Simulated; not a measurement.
# La2Ge4Co4, a composed functional: a self-consistent calculation at fixed positions

Program: an electronic-structure code (development build), plane waves with its own PAW datasets. The cell is disordered. It was generated, and needn't be a real material.

## Input

Lengths are in Å, energies in eV and positions fractional. Keys for the starting density, mixing and convergence are left out.

```yaml
crystal:
  lattice:
    - [5.100732, 0.146409, 0.525557]
    - [1.695062, 5.848584, 0.037834]
    - [0.609542, -1.169835, 6.412944]
  atoms:
    - { symbol: La, position: [0.316729, 0.542958, 0.527579] }
    - { symbol: La, position: [0.365568, 0.200208, 0.042658] }
    - { symbol: Ge, position: [0.793291, 0.146369, 0.540426] }
    - { symbol: Ge, position: [0.321505, 0.062819, 0.528353] }
    - { symbol: Ge, position: [0.607415, 0.571346, 0.078259] }
    - { symbol: Ge, position: [0.030885, 0.650111, 0.973743] }
    - { symbol: Co, position: [0.802886, 0.688199, 0.367739] }
    - { symbol: Co, position: [0.66905, 0.732453, 0.76075] }
    - { symbol: Co, position: [0.155862, 0.871187, 0.249761] }
    - { symbol: Co, position: [0.972473, 0.000404, 0.828469] }
kpoints:
  mp_grid: { grid: [4, 3, 3], shift: [0.5, 0.0, 0.0] }
magnetization:
  spin_polarized: false
scf:
  occupations: { method: fermi_dirac }
  lower_state_search: "off"
hamiltonian:
  pseudopotentials: { kind: paw }
  xc: { exchange: r2scan, correlation: pbesol }
basis:
  ecutwfc: 500
```

## Result

- Free energy: -50323.1977 eV per cell, -5032.3198 eV per atom (its zero depends on the PAW datasets)
- Energy extrapolated to zero smearing: -50323.0088 eV per cell
- Valence electrons: 146
- k-points at the start of the run: 18
- Spin: not polarised

Electrons near each atom are the smooth valence density's integral over a sphere (radii in Å: La 1.40, Ge 1.40, Co 1.39). The spheres may overlap, only waves up to 11 Å⁻¹ are summed, and the values aren't ionic charges.

| Atom | Electrons |
|---|---|
| La 1 | 8.40 |
| La 2 | 8.27 |
| Ge 3 | 13.08 |
| Ge 4 | 13.16 |
| Ge 5 | 13.26 |
| Ge 6 | 13.38 |
| Co 7 | 16.68 |
| Co 8 | 16.60 |
| Co 9 | 16.87 |
| Co 10 | 16.68 |

Long-wave Fourier components of the smooth valence density, as the integral over the cell of the density times exp(-iG·r), in electrons:

| h k l | d, Å | Re | Im |
|---|---|---|---|
| 0 0 1 | 6.287 | -3.34 | 3.01 |
| 0 1 0 | 5.670 | 13.9 | 36.4 |
| 1 0 0 | 4.738 | 13.6 | 11.6 |
| 0 1 -1 | 4.735 | -22.6 | -0.33 |
| 1 1 0 | 4.458 | 2.82 | -4.89 |
| 1 0 1 | 4.325 | -7.53 | -1.90 |
| 0 1 1 | 3.829 | -6.25 | 21.7 |
| 1 1 1 | 3.752 | 1.49 | 0.68 |
| 1 1 -1 | 3.531 | 8.09 | 6.13 |
| 1 0 -1 | 3.405 | 19.5 | -2.86 |
| 1 -1 1 | 3.193 | -18.5 | 3.69 |
| 1 -1 0 | 3.147 | 30.2 | -24.4 |
| 0 0 2 | 3.143 | 6.52 | 8.45 |
| 0 1 -2 | 3.033 | 5.74 | -31.4 |

This state isn't known to be the ground state. Spin polarisation was switched off, and a magnetic state may lie much lower.
